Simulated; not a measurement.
# In4S8Mn2, PBE: a self-consistent calculation at fixed positions

Program: an electronic-structure code (development build), plane waves with its own PAW datasets. The cell is a slab in vacuum. It was generated, and needn't be a real material.

## Input

Lengths are in Å, energies in eV and positions fractional. Keys for the starting density, mixing and convergence are left out.

```yaml
crystal:
  lattice:
    - [7.382116, 0.0, 0.0]
    - [0.119211, 7.23871, 0.0]
    - [0.0, 0.0, 20.70450775]
  atoms:
    - { symbol: In, position: [0.174746, 0.447682, 0.58758521] }
    - { symbol: In, position: [0.912229, 0.198702, 0.45121431] }
    - { symbol: In, position: [0.434562, 0.177396, 0.46661885] }
    - { symbol: In, position: [0.174131, 0.955829, 0.58946138] }
    - { symbol: S, position: [0.204737, 0.924703, 0.46597779] }
    - { symbol: S, position: [0.943906, 0.659674, 0.58899132] }
    - { symbol: S, position: [0.982596, 0.193037, 0.58592226] }
    - { symbol: S, position: [0.679591, 0.931176, 0.46079344] }
    - { symbol: S, position: [0.438651, 0.182813, 0.58591749] }
    - { symbol: S, position: [0.671233, 0.392762, 0.45137713] }
    - { symbol: S, position: [0.200166, 0.417387, 0.46472632] }
    - { symbol: S, position: [0.443314, 0.71472, 0.58563341] }
    - { symbol: Mn, position: [0.715381, 0.696208, 0.53716416] }
    - { symbol: Mn, position: [0.181947, 0.718807, 0.41053862] }
kpoints:
  mp_grid: { grid: [3, 3, 1], shift: [0.5, 0.5, 0.0] }
magnetization:
  spin_polarized: false
scf:
  occupations: { method: fermi_dirac }
  lower_state_search: "off"
hamiltonian:
  pseudopotentials: { kind: paw }
  xc: pbe
efield:
  axis: 3
  dipole_correction: true
basis:
  ecutwfc: 420
```

## Result

- Free energy: -37401.4926 eV per cell, -2671.5352 eV per atom (its zero depends on the PAW datasets)
- Energy extrapolated to zero smearing: -37401.1534 eV per cell
- Valence electrons: 130
- k-points at the start of the run: 5
- Spin: not polarised

Electrons near each atom are the smooth valence density's integral over a sphere (radii in Å: In 1.40, S 1.32, Mn 1.40). The spheres may overlap, only waves up to 11 Å⁻¹ are summed, and the values aren't ionic charges.

| Atom | Electrons |
|---|---|
| In 1 | 11.67 |
| In 2 | 11.52 |
| In 3 | 11.70 |
| In 4 | 11.65 |
| S 5 | 5.80 |
| S 6 | 5.63 |
| S 7 | 5.53 |
| S 8 | 5.29 |
| S 9 | 5.30 |
| S 10 | 5.43 |
| S 11 | 5.39 |
| S 12 | 5.24 |
| Mn 13 | 14.66 |
| Mn 14 | 14.62 |

Long-wave Fourier components of the smooth valence density, as its integral over the cell times exp(-iG·r), in electrons:

| h k l | d, Å | Re | Im |
|---|---|---|---|
| 0 0 1 | 20.704 | -117 | 9.03 |
| 0 0 2 | 10.352 | 81.4 | -12.8 |
| 1 0 0 | 7.381 | 11.0 | -20.0 |
| 0 1 0 | 7.239 | 2.46 | 3.32 |
| 1 0 1 | 6.952 | -5.60 | 17.2 |
| 1 0 -1 | 6.952 | -11.2 | 13.5 |
| 0 0 3 | 6.902 | -36.8 | 8.89 |
| 0 1 1 | 6.833 | -3.92 | -3.35 |
| 0 1 -1 | 6.833 | -1.30 | -0.38 |
| 1 0 2 | 6.010 | -2.26 | -6.26 |
| 1 0 -2 | 6.010 | 5.49 | -0.55 |
| 0 1 2 | 5.932 | 6.98 | 1.36 |
| 0 1 -2 | 5.932 | -1.01 | -5.05 |
| 1 1 0 | 5.211 | -2.70 | -0.69 |

This state isn't known to be the ground state.
